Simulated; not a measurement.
# V2O4Li2, PBE +U: a self-consistent calculation at fixed positions

Program: an electronic-structure code (development build), plane waves with its own PAW datasets. The cell matches entry 1529719 of the Crystallography Open Database, at 0.982 times its volume per atom.

## Input

Lengths are in Å, energies in eV and positions fractional. Keys for the starting density, mixing and convergence are left out.

```yaml
crystal:
  lattice:
    - [1.41019774, -0.81418007, 9.79026039]
    - [-1.41019774, 0.81418007, 4.8951302]
    - [1.41019774, 2.44254022, 0.0]
  atoms:
    - { symbol: V, position: [0.0, 0.5, 0.5], spin: 2, spin_axis: [1.0, 0.0, 0.0] }
    - { symbol: V, position: [0.5, 0.5, 0.0], spin: 2, spin_axis: [-0.5, 0.86602, 0.0] }
    - { symbol: O, position: [0.2418, 0.2418, 0.0] }
    - { symbol: O, position: [0.7418, 0.2418, 0.5] }
    - { symbol: O, position: [0.2582, 0.7582, 0.5] }
    - { symbol: O, position: [0.7582, 0.7582, 0.0] }
    - { symbol: Li, position: [0.0, 0.0, 0.0] }
    - { symbol: Li, position: [0.5, 0.0, 0.5] }
kpoints:
  mp_grid: { grid: [4, 7, 6], shift: [0.5, 0.5, 0.5] }
magnetization:
  noncollinear: true
  spin_orbit: false
scf:
  occupations: { method: gaussian, width: 0.013 }
hamiltonian:
  pseudopotentials: { kind: paw }
  xc: pbe
  hubbard:
    projectors: all-electron-ortho-atomic
    sites: [{ species: V, l: d, u_eff: 1.2 }]
basis:
  ecutwfc: 420
```

## Result

- Free energy: -8509.6804 eV per cell, -1063.7101 eV per atom (its zero depends on the PAW datasets)
- Energy extrapolated to zero smearing: -8509.6804 eV per cell
- Valence electrons: 56
- k-points at the start of the run: 84
- Spin: spinor wavefunctions
- Total spin moment of the cell: about (0.0, 0.0, 0.0) μB

Electrons near each atom are the smooth valence density's integral over a sphere (radii in Å: V 1.40, O 0.95, Li 1.40). The spheres may overlap, only waves up to 11 Å⁻¹ are summed, and the values aren't ionic charges. The spin moments are the program's own, under a smooth weight round each atom that overlaps its neighbours', so an atom can show some of a neighbour's spin and they needn't add up to the total.

| Atom | Electrons | Spin moment (x, y, z), μB |
|---|---|---|
| V 1 | 13.39 | 1.25, -0.72, 0.00 |
| V 2 | 13.39 | -1.25, 0.72, 0.00 |
| O 3 | 5.82 | 0.06, -0.03, 0.00 |
| O 4 | 5.82 | -0.06, 0.03, 0.00 |
| O 5 | 5.82 | -0.06, 0.03, 0.00 |
| O 6 | 5.82 | 0.06, -0.03, 0.00 |
| Li 7 | 3.42 | 0.01, 0.00, 0.00 |
| Li 8 | 3.42 | -0.01, 0.00, 0.00 |

Eigenvalues of the Hubbard occupation matrices (spin and orbital together):

- V 1 3d: 0.11 0.13 0.16 0.24 0.24 0.26 0.28 0.29 0.85 0.94
- V 2 3d: 0.11 0.13 0.16 0.24 0.24 0.26 0.28 0.29 0.85 0.94

Long-wave Fourier components of the smooth valence density, as its integral over the cell times exp(-iG·r), in electrons:

| h k l | d, Å | Re | Im |
|---|---|---|---|
| 2 1 0 | 4.895 | -19.9 | 0.00 |
| 4 2 0 | 2.448 | 2.87 | 0.00 |
| 1 0 -1 | 2.409 | -9.79 | 0.00 |
| 1 0 1 | 2.409 | -9.79 | 0.00 |
| 0 1 0 | 2.409 | -9.72 | 0.00 |
| 1 1 1 | 2.318 | 2.16 | 0.00 |
| 1 1 -1 | 2.318 | 2.16 | 0.00 |
| 2 0 0 | 2.318 | 2.15 | 0.00 |
| 3 1 -1 | 2.034 | 27.0 | 0.00 |
| 2 2 0 | 2.034 | 26.8 | 0.00 |
| 3 1 1 | 2.034 | 27.0 | 0.00 |
| 3 2 1 | 1.878 | -5.00 | 0.00 |
| 3 2 -1 | 1.878 | -5.00 | 0.00 |
| 4 1 0 | 1.878 | -5.01 | 0.00 |

This state isn't known to be the ground state.
